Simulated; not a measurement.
# TaSb, r2SCAN: a self-consistent calculation at fixed positions

Program: an electronic-structure code (development build), plane waves with its own PAW datasets. The cell is a known structure type with other elements put in, at an estimated volume. It was generated, and needn't be a real material.

## Input

Lengths are in Å, energies in eV and positions fractional. Keys for the starting density, mixing and convergence are left out.

```yaml
crystal:
  lattice:
    - [0.0, 2.87194, 2.87194]
    - [2.87194, 0.0, 2.87194]
    - [2.87194, 2.87194, 0.0]
  atoms:
    - { symbol: Ta, position: [0.0, 0.0, 0.0] }
    - { symbol: Sb, position: [0.5, 0.5, 0.5] }
kpoints:
  mp_grid: { grid: [5, 5, 5], shift: [0.0, 0.0, 0.0] }
magnetization:
  spin_polarized: false
scf:
  occupations: { method: fermi_dirac }
  lower_state_search: "off"
hamiltonian:
  pseudopotentials: { kind: paw }
  xc: r2scan
basis:
  ecutwfc: 500
```

## Result

- Free energy: -16442.1629 eV per cell, -8221.0815 eV per atom (its zero depends on the PAW datasets)
- Energy extrapolated to zero smearing: -16442.1142 eV per cell
- Valence electrons: 28
- k-points at the start of the run: 10
- Spin: not polarised

Electrons near each atom are the smooth valence density's integral over a sphere (radii in Å: Ta 1.40, Sb 1.40). The spheres may overlap, only waves up to 11 Å⁻¹ are summed, and the values aren't ionic charges.

| Atom | Electrons |
|---|---|
| Ta 1 | 10.99 |
| Sb 2 | 13.36 |

Long-wave Fourier components of the smooth valence density, as its integral over the cell times exp(-iG·r), in electrons:

| h k l | d, Å | Re | Im |
|---|---|---|---|
| 0 0 1 | 3.316 | -2.37 | 0.00 |
| 0 1 0 | 3.316 | -2.37 | 0.00 |
| 1 0 0 | 3.316 | -2.37 | 0.00 |
| 1 1 1 | 3.316 | -2.37 | 0.00 |
| 0 1 1 | 2.872 | 14.7 | 0.00 |
| 1 0 1 | 2.872 | 14.7 | 0.00 |
| 1 1 0 | 2.872 | 14.7 | 0.00 |
| 0 1 -1 | 2.031 | 9.52 | 0.00 |
| 1 0 -1 | 2.031 | 9.52 | 0.00 |
| 1 1 2 | 2.031 | 9.52 | 0.00 |
| 1 2 1 | 2.031 | 9.52 | 0.00 |
| 1 -1 0 | 2.031 | 9.52 | 0.00 |
| 2 1 1 | 2.031 | 9.52 | 0.00 |
| 1 1 -1 | 1.732 | -2.30 | 0.00 |

This state isn't known to be the ground state.
